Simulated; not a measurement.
# W2Cl8Se2, r2SCAN: a self-consistent calculation at fixed positions

Program: an electronic-structure code (development build), plane waves with its own PAW datasets. The cell is a known structure type with other elements put in, at an estimated volume. It was generated, and needn't be a real material.

## Input

Lengths are in Å, energies in eV and positions fractional. Keys for the starting density, mixing and convergence are left out.

```yaml
crystal:
  lattice:
    - [8.402512, 0.0, 0.0]
    - [-2.240176, 5.763587, 0.0]
    - [-1.73569, -0.143466, 6.807892]
  atoms:
    - { symbol: W, position: [0.7827, 0.1353, 0.2467] }
    - { symbol: W, position: [0.2173, 0.8647, 0.7533] }
    - { symbol: Cl, position: [0.5299, 0.0807, 0.2646] }
    - { symbol: Cl, position: [0.4701, 0.9193, 0.7354] }
    - { symbol: Cl, position: [0.0823, 0.1162, 0.3475] }
    - { symbol: Cl, position: [0.9177, 0.8838, 0.6525] }
    - { symbol: Se, position: [0.7067, 0.3079, 0.9685] }
    - { symbol: Se, position: [0.2933, 0.6921, 0.0315] }
    - { symbol: Cl, position: [0.7135, 0.4502, 0.4478] }
    - { symbol: Cl, position: [0.2865, 0.5498, 0.5522] }
    - { symbol: Cl, position: [0.8963, 0.7507, 0.1564] }
    - { symbol: Cl, position: [0.1037, 0.2493, 0.8436] }
kpoints:
  mp_grid: { grid: [3, 3, 3], shift: [0.0, 0.5, 0.5] }
magnetization:
  spin_polarized: false
scf:
  occupations: { method: fermi_dirac }
  lower_state_search: "off"
hamiltonian:
  pseudopotentials: { kind: paw }
  xc: r2scan
basis:
  ecutwfc: 500
```

## Result

- Free energy: -40415.8485 eV per cell, -3367.9874 eV per atom (its zero depends on the PAW datasets)
- Energy extrapolated to zero smearing: -40415.7363 eV per cell
- Valence electrons: 116
- k-points at the start of the run: 14
- Spin: not polarised

Electrons near each atom are the smooth valence density's integral over a sphere (radii in Å: W 1.40, Cl 1.28, Se 1.40). The spheres may overlap, only waves up to 11 Å⁻¹ are summed, and the values aren't ionic charges.

| Atom | Electrons |
|---|---|
| W 1 | 12.54 |
| W 2 | 12.54 |
| Cl 3 | 6.49 |
| Cl 4 | 6.49 |
| Cl 5 | 6.21 |
| Cl 6 | 6.21 |
| Se 7 | 15.09 |
| Se 8 | 15.09 |
| Cl 9 | 6.14 |
| Cl 10 | 6.14 |
| Cl 11 | 6.11 |
| Cl 12 | 6.11 |

Long-wave Fourier components of the smooth valence density, as the integral over the cell of the density times exp(-iG·r), in electrons:

| h k l | d, Å | Re | Im |
|---|---|---|---|
| 1 0 0 | 7.606 | 2.93 | 0.00 |
| 0 0 1 | 6.808 | 16.4 | 0.00 |
| 1 0 -1 | 5.806 | -28.2 | 0.00 |
| 0 1 0 | 5.762 | 12.2 | 0.00 |
| 1 -1 0 | 5.669 | -29.7 | 0.00 |
| 1 -1 -1 | 4.737 | -29.7 | 0.00 |
| 1 0 1 | 4.561 | 16.9 | 0.00 |
| 0 1 -1 | 4.445 | 8.52 | 0.00 |
| 0 1 1 | 4.353 | -17.4 | 0.00 |
| 1 -1 1 | 4.055 | -13.7 | 0.00 |
| 1 1 0 | 3.963 | 36.1 | 0.00 |
| 2 -1 0 | 3.872 | 39.2 | 0.00 |
| 2 0 0 | 3.803 | -30.4 | 0.00 |
| 2 -1 -1 | 3.754 | 16.5 | 0.00 |

This state isn't known to be the ground state.
